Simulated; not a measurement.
# F9Co3Cs3, r2SCAN: a self-consistent calculation at fixed positions

Program: an electronic-structure code (development build), plane waves with its own PAW datasets. The cell is strained, with displaced atoms. It was generated, and needn't be a real material.

## Input

Lengths are in Å, energies in eV and positions fractional. Keys for the starting density, mixing and convergence are left out.

```yaml
crystal:
  lattice:
    - [2.785903, 5.201447, 0.002728]
    - [-3.023697, 5.338737, 0.010598]
    - [-2.954008, 1.834701, 7.403181]
  atoms:
    - { symbol: F, position: [0.650161, 0.050296, 0.676942] }
    - { symbol: F, position: [0.314721, 0.983414, 0.681321] }
    - { symbol: F, position: [0.718451, 0.561563, 0.685635] }
    - { symbol: F, position: [0.75676, 0.942675, 0.324191] }
    - { symbol: F, position: [0.32188, 0.943628, 0.319219] }
    - { symbol: F, position: [0.293939, 0.44379, 0.296137] }
    - { symbol: Co, position: [0.504816, 0.030453, 0.504373] }
    - { symbol: Cs, position: [0.97209, 0.994602, 0.982261] }
    - { symbol: F, position: [0.48228, 0.522292, 0.037335] }
    - { symbol: F, position: [0.039514, 0.496011, 0.99891] }
    - { symbol: F, position: [0.544411, 0.979003, 0.035075] }
    - { symbol: Co, position: [0.369049, 0.290995, 0.138375] }
    - { symbol: Co, position: [0.592178, 0.766334, 0.848432] }
    - { symbol: Cs, position: [0.240068, 0.594006, 0.642298] }
    - { symbol: Cs, position: [0.798346, 0.416994, 0.347591] }
kpoints:
  mp_grid: { grid: [4, 4, 3], shift: [0.0, 0.0, 0.0] }
magnetization:
  spin_polarized: false
scf:
  occupations: { method: tetrahedron }
  lower_state_search: "off"
hamiltonian:
  pseudopotentials: { kind: paw }
  xc: r2scan
basis:
  ecutwfc: 500
```

## Result

- Free energy: -39743.5328 eV per cell, -2649.5689 eV per atom (its zero depends on the PAW datasets)
- Valence electrons: 141
- k-points at the start of the run: 26
- Spin: not polarised

Electrons near each atom are the smooth valence density's integral over a sphere (radii in Å: F 0.96, Co 1.39, Cs 1.40). The spheres may overlap, only waves up to 11 Å⁻¹ are summed, and the values aren't ionic charges.

| Atom | Electrons |
|---|---|
| F 1 | 6.83 |
| F 2 | 6.91 |
| F 3 | 6.73 |
| F 4 | 6.71 |
| F 5 | 6.69 |
| F 6 | 6.79 |
| Co 7 | 17.29 |
| Cs 8 | 6.74 |
| F 9 | 6.79 |
| F 10 | 6.79 |
| F 11 | 6.71 |
| Co 12 | 17.68 |
| Co 13 | 17.39 |
| Cs 14 | 6.73 |
| Cs 15 | 6.72 |

Long-wave Fourier components of the smooth valence density, as its integral over the cell times exp(-iG·r), in electrons:

| h k l | d, Å | Re | Im |
|---|---|---|---|
| 0 0 1 | 7.397 | 5.73 | -1.56 |
| 1 1 0 | 5.121 | -36.5 | 6.75 |
| 0 1 1 | 5.054 | -44.0 | 7.98 |
| 1 0 0 | 4.865 | -47.7 | -1.93 |
| 1 1 1 | 4.762 | 26.2 | 0.02 |
| 0 1 0 | 4.692 | 14.5 | 3.17 |
| 1 0 -1 | 4.551 | 20.6 | 0.30 |
| 1 1 -1 | 3.815 | -18.6 | 3.97 |
| 0 1 2 | 3.795 | -14.2 | 0.89 |
| 1 0 1 | 3.707 | -13.7 | -5.93 |
| 0 0 2 | 3.699 | 1.27 | -6.52 |
| 1 1 2 | 3.398 | 13.4 | 8.15 |
| 0 1 -1 | 3.366 | 3.76 | -3.53 |
| 1 0 -2 | 3.317 | 14.0 | -7.86 |

This state isn't known to be the ground state.
